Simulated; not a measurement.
# Ho3Ta, PBE: a self-consistent calculation at fixed positions

Program: an electronic-structure code (development build), plane waves with its own PAW datasets. The cell is a known structure type with other elements put in, at an estimated volume. It was generated, and needn't be a real material.

## Input

Lengths are in Å, energies in eV and positions fractional. Keys for the starting density, mixing and convergence are left out.

```yaml
crystal:
  lattice:
    - [4.60266543, 0.0, 0.0]
    - [0.0, 4.60266543, 0.0]
    - [0.0, 0.0, 4.60266543]
  atoms:
    - { symbol: Ho, position: [0.0, 0.5, 0.5] }
    - { symbol: Ho, position: [0.5, 0.0, 0.5] }
    - { symbol: Ho, position: [0.5, 0.5, 0.0] }
    - { symbol: Ta, position: [0.0, 0.0, 0.0] }
kpoints:
  mp_grid: { grid: [4, 4, 4], shift: [0.0, 0.0, 0.0] }
magnetization:
  spin_polarized: false
scf:
  occupations: { method: fermi_dirac, width: 0.1461 }
  lower_state_search: "off"
hamiltonian:
  pseudopotentials: { kind: paw }
  xc: pbe
basis:
  ecutwfc: 420
```

## Result

- Free energy: -43882.9292 eV per cell, -10970.7323 eV per atom (its zero depends on the PAW datasets)
- Energy extrapolated to zero smearing: -43881.4734 eV per cell
- Valence electrons: 76
- k-points at the start of the run: 10
- Spin: not polarised

Electrons near each atom are the smooth valence density's integral over a sphere (radii in Å: Ho 1.40, Ta 1.40). The spheres may overlap, only waves up to 11 Å⁻¹ are summed, and the values aren't ionic charges.

| Atom | Electrons |
|---|---|
| Ho 1 | 19.12 |
| Ho 2 | 19.12 |
| Ho 3 | 19.12 |
| Ta 4 | 11.05 |

Long-wave Fourier components of the smooth valence density, as its integral over the cell times exp(-iG·r), in electrons:

| h k l | d, Å | Re | Im |
|---|---|---|---|
| 0 0 1 | 4.603 | -7.46 | 0.00 |
| 0 1 0 | 4.603 | -7.46 | 0.00 |
| 1 0 0 | 4.603 | -7.46 | 0.00 |
| 0 1 1 | 3.255 | -7.20 | 0.00 |
| 0 1 -1 | 3.255 | -7.20 | 0.00 |
| 1 0 1 | 3.255 | -7.20 | 0.00 |
| 1 0 -1 | 3.255 | -7.20 | 0.00 |
| 1 1 0 | 3.255 | -7.20 | 0.00 |
| 1 -1 0 | 3.255 | -7.20 | 0.00 |
| 1 1 1 | 2.657 | 42.7 | 0.00 |
| 1 1 -1 | 2.657 | 42.7 | 0.00 |
| 1 -1 1 | 2.657 | 42.7 | 0.00 |
| 1 -1 -1 | 2.657 | 42.7 | 0.00 |
| 0 0 2 | 2.301 | 37.3 | 0.00 |

This state isn't known to be the ground state.
